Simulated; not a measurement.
# Fe4, PBE with spin-orbit coupling: a self-consistent calculation at fixed positions

Program: an electronic-structure code (development build), plane waves with its own PAW datasets. The cell is strained, with displaced atoms. It was generated, and needn't be a real material.

## Input

Lengths are in Å, energies in eV and positions fractional. Keys for the starting density, mixing and convergence are left out.

```yaml
crystal:
  lattice:
    - [-2.904019, -0.092227, 2.857195]
    - [2.859823, 0.021978, 2.812999]
    - [0.057104, 2.834238, -0.035124]
  atoms:
    - { symbol: Fe, position: [0.990145, 0.003832, 0.992956], spin: 4, spin_axis: [0.02014, 0.99972, -0.01239] }
    - { symbol: Fe, position: [0.00861, 0.516609, 0.493878], spin: 4, spin_axis: [0.02014, 0.99972, -0.01239] }
    - { symbol: Fe, position: [0.504106, 0.026758, 0.518734], spin: 4, spin_axis: [0.02014, 0.99972, -0.01239] }
    - { symbol: Fe, position: [0.485993, 0.497753, 0.943333], spin: 4, spin_axis: [0.02014, 0.99972, -0.01239] }
kpoints:
  mp_grid: { grid: [5, 5, 6], shift: [0.5, 0.5, 0.5] }
magnetization:
  noncollinear: true
  spin_orbit: true
scf:
  occupations: { method: fermi_dirac }
hamiltonian:
  pseudopotentials: { kind: paw_fr }
  xc: pbe
basis:
  ecutwfc: 420
```

## Result

- Free energy: -17922.4820 eV per cell, -4480.6205 eV per atom (its zero depends on the PAW datasets)
- Energy extrapolated to zero smearing: -17922.4126 eV per cell
- Valence electrons: 64
- k-points at the start of the run: 150
- Spin: spinor wavefunctions
- Total spin moment of the cell: about (-1.2, 7.7, 3.3) μB

Electrons near each atom are the smooth valence density's integral over a sphere (radii in Å: Fe 1.40). The spheres may overlap, only waves up to 11 Å⁻¹ are summed, and the values aren't ionic charges. The spin moments are the program's own, under a smooth weight round each atom that overlaps its neighbours', so an atom can show some of a neighbour's spin and they needn't add up to the total.

| Atom | Electrons | Spin moment (x, y, z), μB |
|---|---|---|
| Fe 1 | 15.97 | -0.30, 1.96, 0.84 |
| Fe 2 | 15.99 | -0.30, 1.93, 0.83 |
| Fe 3 | 16.01 | -0.29, 1.89, 0.81 |
| Fe 4 | 16.03 | -0.29, 1.86, 0.80 |

Long-wave Fourier components of the smooth valence density, as its integral over the cell times exp(-iG·r), in electrons:

| h k l | d, Å | Re | Im |
|---|---|---|---|
| 1 0 0 | 4.070 | 0.01 | -0.72 |
| 0 1 0 | 4.011 | -0.12 | -1.33 |
| 1 -1 0 | 2.880 | 0.06 | -0.36 |
| 1 1 0 | 2.834 | 0.28 | 5.46 |
| 0 0 1 | 2.832 | -0.62 | 5.25 |
| 1 0 -1 | 2.376 | 0.35 | 4.57 |
| 0 1 1 | 2.325 | 1.02 | -1.21 |
| 0 1 -1 | 2.302 | 0.44 | 1.67 |
| 1 0 1 | 2.277 | 0.77 | -4.26 |
| 1 -1 -1 | 2.061 | 33.7 | 0.28 |
| 2 0 0 | 2.035 | 33.7 | 1.18 |
| 1 1 -1 | 2.028 | 33.4 | -4.48 |
| 0 2 0 | 2.005 | 32.8 | -4.66 |
| 1 -1 1 | 1.980 | 32.2 | 5.45 |

This state isn't known to be the ground state.
